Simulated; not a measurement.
# S7Ho4Cu4, a composed functional: a self-consistent calculation at fixed positions

Program: an electronic-structure code (development build), plane waves with its own PAW datasets. The cell is a crystal's, with a point defect. It was generated, and needn't be a real material. It carries a charge of -2 e.

## Input

Lengths are in Å, energies in eV and positions fractional. Keys for the starting density, mixing and convergence are left out.

```yaml
crystal:
  lattice:
    - [12.953713, 0.20182, 0.06845]
    - [0.059872, 3.915191, -0.038851]
    - [0.032088, -0.061391, 6.150376]
  atoms:
    - { symbol: S, position: [0.038634, 0.757777, 0.263473] }
    - { symbol: S, position: [0.962541, 0.251314, 0.740089] }
    - { symbol: S, position: [0.537136, 0.747233, 0.239282] }
    - { symbol: Ho, position: [0.132115, 0.235143, 0.484537] }
    - { symbol: Ho, position: [0.366765, 0.752331, 0.995374] }
    - { symbol: Ho, position: [0.634031, 0.242124, 0.000845] }
    - { symbol: Ho, position: [0.864297, 0.74328, 0.506201] }
    - { symbol: Cu, position: [0.447085, 0.230755, 0.378787] }
    - { symbol: Cu, position: [0.055077, 0.754266, 0.888207] }
    - { symbol: Cu, position: [0.946603, 0.248701, 0.112877] }
    - { symbol: Cu, position: [0.556171, 0.753201, 0.617953] }
    - { symbol: S, position: [0.293261, 0.241933, 0.221458] }
    - { symbol: S, position: [0.207499, 0.747377, 0.733722] }
    - { symbol: S, position: [0.793503, 0.254532, 0.267504] }
    - { symbol: S, position: [0.706978, 0.738867, 0.765071] }
kpoints:
  mp_grid: { grid: [2, 5, 3], shift: [0.5, 0.0, 0.5] }
magnetization:
  spin_polarized: false
scf:
  occupations: { method: methfessel_paxton, width: 0.2649 }
hamiltonian:
  pseudopotentials: { kind: paw }
  xc: { exchange: r2scan, correlation: pbesol }
total_charge: -2
basis:
  ecutwfc: 500
```

## Result

- Free energy: -78260.5733 eV per cell, -5217.3716 eV per atom (its zero depends on the PAW datasets)
- Energy extrapolated to zero smearing: -78260.3924 eV per cell
- Valence electrons: 204
- k-points at the start of the run: 15
- Spin: not polarised

Electrons near each atom are the smooth valence density's integral over a sphere (radii in Å: S 1.32, Ho 1.40, Cu 1.40). The spheres may overlap, only waves up to 11 Å⁻¹ are summed, and the values aren't ionic charges.

| Atom | Electrons |
|---|---|
| S 1 | 5.67 |
| S 2 | 5.64 |
| S 3 | 5.63 |
| Ho 4 | 19.09 |
| Ho 5 | 19.06 |
| Ho 6 | 19.05 |
| Ho 7 | 19.11 |
| Cu 8 | 18.60 |
| Cu 9 | 18.79 |
| Cu 10 | 18.81 |
| Cu 11 | 18.62 |
| S 12 | 5.68 |
| S 13 | 5.65 |
| S 14 | 5.67 |
| S 15 | 5.71 |

Long-wave Fourier components of the smooth valence density, as the integral over the cell of the density times exp(-iG·r), in electrons:

| h k l | d, Å | Re | Im |
|---|---|---|---|
| 1 0 0 | 12.948 | 5.51 | 1.84 |
| 2 0 0 | 6.474 | 43.0 | -3.22 |
| 0 0 1 | 6.149 | 0.97 | -5.78 |
| 1 0 1 | 5.578 | -3.40 | 2.69 |
| 1 0 -1 | 5.531 | 2.42 | -4.75 |
| 2 0 1 | 4.483 | 28.6 | -4.03 |
| 2 0 -1 | 4.434 | -27.8 | 4.67 |
| 3 0 0 | 4.316 | 2.94 | 1.74 |
| 0 1 0 | 3.913 | 4.50 | 3.96 |
| 1 1 0 | 3.779 | -0.64 | -6.25 |
| 1 -1 0 | 3.714 | -2.43 | 1.53 |
| 3 0 1 | 3.551 | 69.3 | 4.18 |
| 3 0 -1 | 3.515 | 77.3 | -3.53 |
| 2 1 0 | 3.396 | -6.04 | 0.14 |

This state isn't known to be the ground state. Spin polarisation was switched off, and a magnetic state may lie much lower.
